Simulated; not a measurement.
# Sb4Li6, PBE with spin-orbit coupling: a self-consistent calculation at fixed positions

Program: an electronic-structure code (development build), plane waves with its own PAW datasets. The cell is a known structure type with other elements put in, at an estimated volume. It was generated, and needn't be a real material.

## Input

Lengths are in Å, energies in eV and positions fractional. Keys for the starting density, mixing and convergence are left out.

```yaml
crystal:
  lattice:
    - [5.582286, 0.0, 0.0]
    - [0.0, 5.582286, 0.0]
    - [0.0, 0.0, 5.582286]
  atoms:
    - { symbol: Sb, position: [0.75, 0.75, 0.75] }
    - { symbol: Sb, position: [0.75, 0.25, 0.25] }
    - { symbol: Sb, position: [0.25, 0.25, 0.75] }
    - { symbol: Sb, position: [0.25, 0.75, 0.25] }
    - { symbol: Li, position: [0.0, 0.5, 0.5] }
    - { symbol: Li, position: [0.0, 0.5, 0.0] }
    - { symbol: Li, position: [0.5, 0.0, 0.5] }
    - { symbol: Li, position: [0.0, 0.0, 0.5] }
    - { symbol: Li, position: [0.5, 0.0, 0.0] }
    - { symbol: Li, position: [0.5, 0.5, 0.0] }
kpoints:
  mp_grid: { grid: [3, 3, 3], shift: [0.0, 0.0, 0.0] }
magnetization:
  noncollinear: true
  spin_orbit: true
scf:
  occupations: { method: fermi_dirac }
hamiltonian:
  pseudopotentials: { kind: paw_fr }
  xc: pbe
basis:
  ecutwfc: 420
```

## Result

- Free energy: -27173.5281 eV per cell, -2717.3528 eV per atom (its zero depends on the PAW datasets)
- Energy extrapolated to zero smearing: -27173.4546 eV per cell
- Valence electrons: 78
- k-points at the start of the run: 4
- Spin: spinor wavefunctions, with every site's spin moment under 0.01 μB

Electrons near each atom are the smooth valence density's integral over a sphere (radii in Å: Sb 1.40, Li 1.40). The spheres may overlap, only waves up to 11 Å⁻¹ are summed, and the values aren't ionic charges.

| Atom | Electrons |
|---|---|
| Sb 1 | 13.26 |
| Sb 2 | 13.26 |
| Sb 3 | 13.26 |
| Sb 4 | 13.26 |
| Li 5 | 3.50 |
| Li 6 | 3.50 |
| Li 7 | 3.50 |
| Li 8 | 3.50 |
| Li 9 | 3.50 |
| Li 10 | 3.50 |

Long-wave Fourier components of the smooth valence density, as its integral over the cell times exp(-iG·r), in electrons:

| h k l | d, Å | Re | Im |
|---|---|---|---|
| 0 1 1 | 3.947 | -4.53 | 0.00 |
| 0 1 -1 | 3.947 | -4.53 | 0.00 |
| 1 0 1 | 3.947 | -4.53 | 0.00 |
| 1 0 -1 | 3.947 | -4.53 | 0.00 |
| 1 1 0 | 3.947 | -4.53 | 0.00 |
| 1 -1 0 | 3.947 | -4.53 | 0.00 |
| 1 1 1 | 3.223 | 0.00 | -37.6 |
| 1 1 -1 | 3.223 | 0.00 | 37.6 |
| 1 -1 1 | 3.223 | 0.00 | 37.6 |
| 1 -1 -1 | 3.223 | 0.00 | -37.6 |
| 0 0 2 | 2.791 | -22.5 | 0.00 |
| 0 2 0 | 2.791 | -22.5 | 0.00 |
| 2 0 0 | 2.791 | -22.5 | 0.00 |
| 1 1 2 | 2.279 | -3.01 | 0.00 |

This state isn't known to be the ground state.
